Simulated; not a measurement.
# Rb2Tb2F4, PBE +U: a self-consistent calculation at fixed positions

Program: an electronic-structure code (development build), plane waves with its own PAW datasets. The cell is a known structure type with other elements put in, at an estimated volume. It was generated, and needn't be a real material.

## Input

Lengths are in Å, energies in eV and positions fractional. Keys for the starting density, mixing and convergence are left out.

```yaml
crystal:
  lattice:
    - [1.78496154, 3.09164794, 0.0]
    - [5.35488463, -3.09164794, 0.0]
    - [0.0, -2.06109456, 6.7023521]
  atoms:
    - { symbol: Rb, position: [0.0, 0.0, 0.0] }
    - { symbol: Rb, position: [0.5, 0.5, 0.0] }
    - { symbol: Tb, position: [0.25, 0.25, 0.5] }
    - { symbol: Tb, position: [0.75, 0.75, 0.5] }
    - { symbol: F, position: [0.3345, 0.8885, 0.669] }
    - { symbol: F, position: [0.8345, 0.3885, 0.669] }
    - { symbol: F, position: [0.1655, 0.6115, 0.331] }
    - { symbol: F, position: [0.6655, 0.1115, 0.331] }
kpoints:
  mp_grid: { grid: [5, 3, 3], shift: [0.5, 0.5, 0.5] }
magnetization:
  spin_polarized: true
scf:
  occupations: { method: fermi_dirac }
hamiltonian:
  pseudopotentials: { kind: paw }
  xc: pbe
  hubbard:
    projectors: all-electron-ortho-atomic
    sites: [{ species: Tb, l: f, u_eff: 2.11 }]
basis:
  ecutwfc: 420
```

## Result

- Free energy: -29661.0775 eV per cell, -3707.6347 eV per atom (its zero depends on the PAW datasets)
- Energy extrapolated to zero smearing: -29660.9664 eV per cell
- Valence electrons: 84
- k-points at the start of the run: 23 (the crystal's symmetry wasn't imposed)
- Spin: collinear
- Total spin moment of the cell: about 0.0 μB

Electrons near each atom are the smooth valence density's integral over a sphere (radii in Å: Rb 1.40, Tb 1.40, F 0.96). The spheres may overlap, only waves up to 11 Å⁻¹ are summed, and the values aren't ionic charges. The spin moments are the program's own, from other spheres that don't overlap.

| Atom | Electrons | Spin moment, μB |
|---|---|---|
| Rb 1 | 7.52 | 0.00 |
| Rb 2 | 7.52 | 0.00 |
| Tb 3 | 17.02 | 5.48 |
| Tb 4 | 17.02 | -5.48 |
| F 5 | 6.73 | 0.00 |
| F 6 | 6.73 | 0.00 |
| F 7 | 6.73 | 0.00 |
| F 8 | 6.73 | 0.00 |

Long-wave Fourier components of the smooth valence density, as its integral over the cell times exp(-iG·r), in electrons:

| h k l | d, Å | Re | Im |
|---|---|---|---|
| 0 0 1 | 6.702 | -31.7 | 0.00 |
| 0 0 2 | 3.351 | 22.4 | 0.00 |
| 1 -1 -1 | 3.056 | -11.7 | 0.00 |
| 0 2 0 | 3.056 | -11.7 | 0.00 |
| 1 1 0 | 3.056 | -11.7 | 0.00 |
| 1 -1 0 | 2.955 | 10.8 | 0.00 |
| 0 2 1 | 2.955 | 10.9 | 0.00 |
| 1 1 -1 | 2.955 | 10.8 | 0.00 |
| 1 -1 -2 | 2.633 | 43.6 | 0.00 |
| 0 2 -1 | 2.633 | 43.6 | 0.00 |
| 1 1 1 | 2.633 | 43.6 | 0.00 |
| 1 -1 1 | 2.451 | 0.99 | 0.00 |
| 0 2 2 | 2.451 | 0.94 | 0.00 |
| 1 1 -2 | 2.451 | 0.99 | 0.00 |

This state isn't known to be the ground state. An open f shell has many self-consistent states, and a run often ends in a higher one.
